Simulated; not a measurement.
# TeBr4, a composed functional: a self-consistent calculation at fixed positions

Program: an electronic-structure code (development build), plane waves with its own PAW datasets. The system is an isolated atom, molecule or cluster in a periodic box.

## Input

Lengths are in Å, energies in eV and positions fractional. Keys for the starting density, mixing and convergence are left out.

```yaml
crystal:
  lattice:
    - [10.408567, 0.0, 0.0]
    - [0.0, 10.408567, 0.0]
    - [0.0, 0.0, 10.408567]
  atoms:
    - { symbol: Te, position: [0.5, 0.5, 0.5] }
    - { symbol: Br, position: [0.637782219, 0.637782219, 0.637782219] }
    - { symbol: Br, position: [0.637782219, 0.362217781, 0.362217781] }
    - { symbol: Br, position: [0.362217781, 0.637782219, 0.362217781] }
    - { symbol: Br, position: [0.362217781, 0.362217781, 0.637782219] }
kpoints:
  mp_grid: { grid: [1, 1, 1], shift: [0.0, 0.0, 0.0] }
magnetization:
  spin_polarized: false
scf:
  occupations: { method: fermi_dirac }
  lower_state_search: "off"
hamiltonian:
  pseudopotentials: { kind: paw }
  xc: { exchange: r2scan, correlation: pbesol }
basis:
  ecutwfc: 500
```

## Result

- Free energy: -18201.0851 eV per cell, -3640.2170 eV per atom (its zero depends on the PAW datasets)
- Energy extrapolated to zero smearing: -18201.0851 eV per cell
- Valence electrons: 44
- k-points at the start of the run: 1
- Spin: not polarised

Electrons near each atom are the smooth valence density's integral over a sphere (radii in Å: Te 1.40, Br 1.40). The spheres may overlap, only waves up to 11 Å⁻¹ are summed, and the values aren't ionic charges.

| Atom | Electrons |
|---|---|
| Te 1 | 13.99 |
| Br 2 | 6.12 |
| Br 3 | 6.12 |
| Br 4 | 6.12 |
| Br 5 | 6.12 |

Long-wave Fourier components of the smooth valence density, as its integral over the cell times exp(-iG·r), in electrons:

| h k l | d, Å | Re | Im |
|---|---|---|---|
| 0 0 1 | 10.409 | -31.8 | 0.00 |
| 0 1 0 | 10.409 | -31.8 | 0.00 |
| 1 0 0 | 10.409 | -31.8 | 0.00 |
| 0 1 1 | 7.360 | 24.2 | 0.00 |
| 0 1 -1 | 7.360 | 24.2 | 0.00 |
| 1 0 1 | 7.360 | 24.2 | 0.00 |
| 1 0 -1 | 7.360 | 24.2 | 0.00 |
| 1 1 0 | 7.360 | 24.2 | 0.00 |
| 1 -1 0 | 7.360 | 24.2 | 0.00 |
| 1 1 1 | 6.009 | -19.4 | -9.91 |
| 1 1 -1 | 6.009 | -19.4 | 9.91 |
| 1 -1 1 | 6.009 | -19.4 | 9.91 |
| 1 -1 -1 | 6.009 | -19.4 | -9.91 |
| 0 0 2 | 5.204 | 9.45 | 0.00 |

This state isn't known to be the ground state.
